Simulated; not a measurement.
# In4Au2Ca2, PBE: a self-consistent calculation at fixed positions

Program: an electronic-structure code (development build), plane waves with its own PAW datasets. The cell is strained, with displaced atoms. It was generated, and needn't be a real material.

## Input

Lengths are in Å, energies in eV and positions fractional. Keys for the starting density, mixing and convergence are left out.

```yaml
crystal:
  lattice:
    - [4.54532, -0.071837, 0.024122]
    - [2.357255, -5.471832, -0.073401]
    - [-0.040157, -0.120812, -7.873489]
  atoms:
    - { symbol: In, position: [0.369762, 0.285357, 0.966826] }
    - { symbol: In, position: [0.634702, 0.718114, 0.458248] }
    - { symbol: In, position: [0.592066, 0.763804, 0.031265] }
    - { symbol: In, position: [0.374753, 0.274897, 0.556804] }
    - { symbol: Au, position: [0.763999, 0.4491, 0.734723] }
    - { symbol: Au, position: [0.192876, 0.59007, 0.236359] }
    - { symbol: Ca, position: [0.079432, 0.879953, 0.73818] }
    - { symbol: Ca, position: [0.924282, 0.149086, 0.23657] }
kpoints:
  mp_grid: { grid: [4, 4, 3], shift: [0.5, 0.5, 0.0] }
magnetization:
  spin_polarized: false
scf:
  occupations: { method: fermi_dirac, width: 0.0462 }
  lower_state_search: "off"
hamiltonian:
  pseudopotentials: { kind: paw }
  xc: pbe
basis:
  ecutwfc: 420
```

## Result

- Free energy: -52327.5770 eV per cell, -6540.9471 eV per atom (its zero depends on the PAW datasets)
- Energy extrapolated to zero smearing: -52327.5655 eV per cell
- Valence electrons: 110
- k-points at the start of the run: 24
- Spin: not polarised

Electrons near each atom are the smooth valence density's integral over a sphere (radii in Å: In 1.40, Au 1.40, Ca 1.40). The spheres may overlap, only waves up to 11 Å⁻¹ are summed, and the values aren't ionic charges.

| Atom | Electrons |
|---|---|
| In 1 | 11.51 |
| In 2 | 11.52 |
| In 3 | 11.48 |
| In 4 | 11.47 |
| Au 5 | 17.93 |
| Au 6 | 17.87 |
| Ca 7 | 8.43 |
| Ca 8 | 8.42 |

Long-wave Fourier components of the smooth valence density, as its integral over the cell times exp(-iG·r), in electrons:

| h k l | d, Å | Re | Im |
|---|---|---|---|
| 0 0 1 | 7.870 | 0.59 | 1.19 |
| 0 1 0 | 5.432 | -23.9 | 2.80 |
| 0 1 1 | 4.537 | 14.3 | -0.92 |
| 0 1 -1 | 4.407 | -9.48 | 1.51 |
| 1 1 0 | 4.240 | -3.23 | -0.81 |
| 1 0 0 | 4.145 | -8.77 | -0.65 |
| 0 0 2 | 3.935 | -9.46 | -8.52 |
| 1 1 1 | 3.735 | 14.9 | 2.95 |
| 1 1 -1 | 3.730 | -15.3 | 2.14 |
| 1 0 -1 | 3.701 | 12.9 | 0.11 |
| 1 0 1 | 3.635 | -15.3 | -8.10 |
| 0 1 2 | 3.235 | 8.25 | 0.84 |
| 0 1 -2 | 3.140 | 13.4 | -2.82 |
| 1 1 2 | 2.887 | -28.0 | -1.27 |

This state isn't known to be the ground state.
